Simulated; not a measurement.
# Ga2SiMn3Pr3, PBE: a self-consistent calculation at fixed positions

Program: an electronic-structure code (development build), plane waves with its own PAW datasets. The cell is a known structure type with other elements put in, then strained and with its atoms displaced. It was generated, and needn't be a real material.

## Input

Lengths are in Å, energies in eV and positions fractional. Keys for the starting density, mixing and convergence are left out.

```yaml
crystal:
  lattice:
    - [3.620066, 5.962903, 0.045625]
    - [-3.659127, 5.985455, 0.05594]
    - [-0.006296, 0.035796, 4.332757]
  atoms:
    - { symbol: Ga, position: [0.331211, 0.339018, 0.005834] }
    - { symbol: Ga, position: [0.666746, 0.677093, 0.012311] }
    - { symbol: Si, position: [0.989863, 0.006834, 0.499194] }
    - { symbol: Mn, position: [0.244821, 0.761831, 0.995769] }
    - { symbol: Mn, position: [0.765476, 0.994015, 0.003694] }
    - { symbol: Mn, position: [0.996482, 0.23506, 0.993073] }
    - { symbol: Pr, position: [0.568344, 0.443555, 0.506721] }
    - { symbol: Pr, position: [0.43632, 0.009814, 0.506851] }
    - { symbol: Pr, position: [0.003923, 0.566888, 0.515718] }
kpoints:
  mp_grid: { grid: [3, 3, 4], shift: [0.5, 0.5, 0.0] }
magnetization:
  spin_polarized: false
scf:
  occupations: { method: fermi_dirac }
  lower_state_search: "off"
hamiltonian:
  pseudopotentials: { kind: paw }
  xc: pbe
basis:
  ecutwfc: 420
```

## Result

- Free energy: -40700.1933 eV per cell, -4522.2437 eV per atom (its zero depends on the PAW datasets)
- Energy extrapolated to zero smearing: -40699.5239 eV per cell
- Valence electrons: 114
- k-points at the start of the run: 19
- Spin: not polarised

Electrons near each atom are the smooth valence density's integral over a sphere (radii in Å: Ga 1.40, Si 1.40, Mn 1.40, Pr 1.40). The spheres may overlap, only waves up to 11 Å⁻¹ are summed, and the values aren't ionic charges.

| Atom | Electrons |
|---|---|
| Ga 1 | 12.19 |
| Ga 2 | 12.22 |
| Si 3 | 3.16 |
| Mn 4 | 14.16 |
| Mn 5 | 14.24 |
| Mn 6 | 14.19 |
| Pr 7 | 10.46 |
| Pr 8 | 10.46 |
| Pr 9 | 10.46 |

Long-wave Fourier components of the smooth valence density, as its integral over the cell times exp(-iG·r), in electrons:

| h k l | d, Å | Re | Im |
|---|---|---|---|
| 0 1 0 | 6.234 | -1.42 | 0.99 |
| 1 0 0 | 6.199 | -1.89 | 0.39 |
| 1 1 0 | 5.973 | -1.98 | 0.35 |
| 0 0 1 | 4.332 | 31.5 | 0.90 |
| 1 -1 0 | 3.639 | 4.73 | 12.2 |
| 0 1 1 | 3.576 | 8.38 | 0.73 |
| 1 0 1 | 3.562 | 8.17 | 1.20 |
| 1 0 -1 | 3.541 | 6.29 | -1.17 |
| 0 1 -1 | 3.539 | 7.48 | 1.28 |
| 1 1 1 | 3.535 | 7.60 | 0.20 |
| 1 2 0 | 3.503 | 2.92 | 9.43 |
| 2 1 0 | 3.484 | 4.49 | -10.5 |
| 1 1 -1 | 3.479 | 6.96 | -0.47 |
| 0 2 0 | 3.117 | -4.75 | -0.01 |

This state isn't known to be the ground state.
